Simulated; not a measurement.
# TbPdGa, PBE: a self-consistent calculation at fixed positions

Program: an electronic-structure code (development build), plane waves with its own PAW datasets. The cell is a crystal's, with a point defect. It was generated, and needn't be a real material.

## Input

Lengths are in Å, energies in eV and positions fractional. Keys for the starting density, mixing and convergence are left out.

```yaml
crystal:
  lattice:
    - [0.002575, 4.155833, 0.00042]
    - [4.154469, 0.002575, -0.001902]
    - [2.08083, 2.078695, -5.032447]
  atoms:
    - { symbol: Tb, position: [0.131861, 0.964473, 0.920655] }
    - { symbol: Pd, position: [0.793225, 0.26881, 0.478686] }
    - { symbol: Ga, position: [0.273607, 0.820495, 0.473833] }
kpoints:
  mp_grid: { grid: [5, 5, 4], shift: [0.0, 0.0, 0.5] }
magnetization:
  spin_polarized: false
scf:
  occupations: { method: fermi_dirac }
  lower_state_search: "off"
hamiltonian:
  pseudopotentials: { kind: paw }
  xc: pbe
basis:
  ecutwfc: 420
```

## Result

- Free energy: -20695.1324 eV per cell, -6898.3775 eV per atom (its zero depends on the PAW datasets)
- Energy extrapolated to zero smearing: -20694.6830 eV per cell
- Valence electrons: 50
- k-points at the start of the run: 50
- Spin: not polarised

Electrons near each atom are the smooth valence density's integral over a sphere (radii in Å: Tb 1.40, Pd 1.40, Ga 1.40). The spheres may overlap, only waves up to 11 Å⁻¹ are summed, and the values aren't ionic charges.

| Atom | Electrons |
|---|---|
| Tb 1 | 16.80 |
| Pd 2 | 17.12 |
| Ga 3 | 11.82 |

Long-wave Fourier components of the smooth valence density, as its integral over the cell times exp(-iG·r), in electrons:

| h k l | d, Å | Re | Im |
|---|---|---|---|
| 0 0 1 | 5.032 | -12.8 | 3.53 |
| 1 0 0 | 3.841 | 11.4 | -6.93 |
| 0 1 1 | 3.841 | 7.15 | 12.9 |
| 1 0 1 | 3.841 | 10.8 | -7.76 |
| 0 1 0 | 3.839 | 16.1 | -1.40 |
| 1 1 1 | 2.940 | -7.72 | 5.37 |
| 1 -1 0 | 2.936 | -14.1 | -10.9 |
| 0 1 2 | 2.611 | 6.09 | 7.85 |
| 1 0 -1 | 2.611 | 1.01 | -11.6 |
| 1 0 2 | 2.610 | 11.8 | 3.87 |
| 0 1 -1 | 2.609 | 7.82 | 0.24 |
| 1 1 2 | 2.539 | 27.2 | 0.51 |
| 1 1 0 | 2.538 | 24.5 | -14.1 |
| 1 -1 -1 | 2.537 | 17.8 | -11.9 |

This state isn't known to be the ground state.
